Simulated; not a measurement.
# Bi4Pr2Au2, PBE: a self-consistent calculation at fixed positions

Program: an electronic-structure code (development build), plane waves with its own PAW datasets. The cell is strained, with displaced atoms. It was generated, and needn't be a real material.

## Input

Lengths are in Å, energies in eV and positions fractional. Keys for the starting density, mixing and convergence are left out.

```yaml
crystal:
  lattice:
    - [4.392414, 0.236737, 0.003503]
    - [0.236737, 4.616689, 0.174619]
    - [0.007477, 0.372715, 9.665754]
  atoms:
    - { symbol: Bi, position: [0.256111, 0.264, 0.839132] }
    - { symbol: Bi, position: [0.772371, 0.775624, 0.198463] }
    - { symbol: Pr, position: [0.751015, 0.755037, 0.751387] }
    - { symbol: Pr, position: [0.238197, 0.223192, 0.247758] }
    - { symbol: Bi, position: [0.775408, 0.232859, 0.509331] }
    - { symbol: Bi, position: [0.296673, 0.728792, 0.494473] }
    - { symbol: Au, position: [0.741663, 0.294345, 0.978826] }
    - { symbol: Au, position: [0.295925, 0.773446, 0.006824] }
kpoints:
  mp_grid: { grid: [4, 4, 2], shift: [0.0, 0.0, 0.0] }
magnetization:
  spin_polarized: false
scf:
  occupations: { method: fermi_dirac }
  lower_state_search: "off"
hamiltonian:
  pseudopotentials: { kind: paw }
  xc: pbe
basis:
  ecutwfc: 420
```

## Result

- Free energy: -89755.5223 eV per cell, -11219.4403 eV per atom (its zero depends on the PAW datasets)
- Energy extrapolated to zero smearing: -89755.1174 eV per cell
- Valence electrons: 124
- k-points at the start of the run: 20
- Spin: not polarised

Electrons near each atom are the smooth valence density's integral over a sphere (radii in Å: Bi 1.40, Pr 1.40, Au 1.40). The spheres may overlap, only waves up to 11 Å⁻¹ are summed, and the values aren't ionic charges.

| Atom | Electrons |
|---|---|
| Bi 1 | 13.17 |
| Bi 2 | 13.01 |
| Pr 3 | 10.53 |
| Pr 4 | 10.53 |
| Bi 5 | 12.98 |
| Bi 6 | 12.98 |
| Au 7 | 18.08 |
| Au 8 | 18.00 |

Long-wave Fourier components of the smooth valence density, as its integral over the cell times exp(-iG·r), in electrons:

| h k l | d, Å | Re | Im |
|---|---|---|---|
| 0 0 1 | 9.645 | 20.2 | 0.53 |
| 0 0 2 | 4.822 | 21.1 | 5.48 |
| 0 1 0 | 4.587 | 0.32 | 0.42 |
| 1 0 0 | 4.375 | -4.65 | 0.85 |
| 0 1 1 | 4.271 | 4.49 | -5.84 |
| 0 1 -1 | 4.025 | -7.53 | 2.25 |
| 1 0 -1 | 3.990 | -2.45 | -0.09 |
| 1 0 1 | 3.977 | -4.00 | -4.02 |
| 0 1 2 | 3.458 | 12.1 | -5.47 |
| 1 1 0 | 3.346 | 11.7 | -7.78 |
| 1 0 -2 | 3.247 | -16.4 | -1.52 |
| 1 0 2 | 3.233 | 3.14 | -3.93 |
| 0 0 3 | 3.215 | -8.88 | 9.61 |
| 1 1 1 | 3.213 | -0.95 | -3.19 |

This state isn't known to be the ground state.
